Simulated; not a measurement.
# Mg2, r2SCAN: a self-consistent calculation at fixed positions

Program: an electronic-structure code (development build), plane waves with its own PAW datasets. The system is an isolated atom, molecule or cluster in a periodic box.

## Input

Lengths are in Å, energies in eV and positions fractional. Keys for the starting density, mixing and convergence are left out.

```yaml
crystal:
  lattice:
    - [10.903527, 0.0, 0.0]
    - [0.0, 11.715355, 0.0]
    - [0.0, 0.0, 14.92155]
  atoms:
    - { symbol: Mg, position: [0.621215, 0.642705, 0.194419] }
    - { symbol: Mg, position: [0.590875, 0.679857, 0.40676] }
kpoints:
  mp_grid: { grid: [1, 1, 1], shift: [0.0, 0.0, 0.0] }
magnetization:
  spin_polarized: false
scf:
  occupations: { method: fermi_dirac }
  lower_state_search: "off"
hamiltonian:
  pseudopotentials: { kind: paw }
  xc: r2scan
basis:
  ecutwfc: 500
```

## Result

- Free energy: -3849.4880 eV per cell, -1924.7440 eV per atom (its zero depends on the PAW datasets)
- Energy extrapolated to zero smearing: -3849.4879 eV per cell
- Valence electrons: 20
- k-points at the start of the run: 1
- Spin: not polarised

Electrons near each atom are the smooth valence density's integral over a sphere (radii in Å: Mg 1.40). The spheres may overlap, only waves up to 11 Å⁻¹ are summed, and the values aren't ionic charges.

| Atom | Electrons |
|---|---|
| Mg 1 | 8.71 |
| Mg 2 | 8.71 |

Long-wave Fourier components of the smooth valence density, as its integral over the cell times exp(-iG·r), in electrons:

| h k l | d, Å | Re | Im |
|---|---|---|---|
| 0 0 1 | 14.922 | -4.78 | -14.5 |
| 0 1 0 | 11.715 | -10.1 | 16.3 |
| 1 0 0 | 10.903 | -15.0 | 11.8 |
| 0 1 1 | 9.215 | 12.9 | 3.16 |
| 0 1 -1 | 9.215 | -10.3 | -12.3 |
| 1 0 1 | 8.804 | 13.1 | 8.73 |
| 1 0 -1 | 8.804 | -4.62 | -12.7 |
| 1 1 0 | 7.981 | -2.02 | -18.5 |
| 1 -1 0 | 7.981 | 17.1 | 6.18 |
| 0 0 2 | 7.461 | -3.40 | 2.51 |
| 1 1 1 | 7.038 | -12.8 | 5.81 |
| 1 1 -1 | 7.038 | 14.2 | 3.02 |
| 1 -1 1 | 7.038 | 0.48 | -16.4 |
| 1 -1 -1 | 7.038 | -7.14 | 9.11 |

This state isn't known to be the ground state.
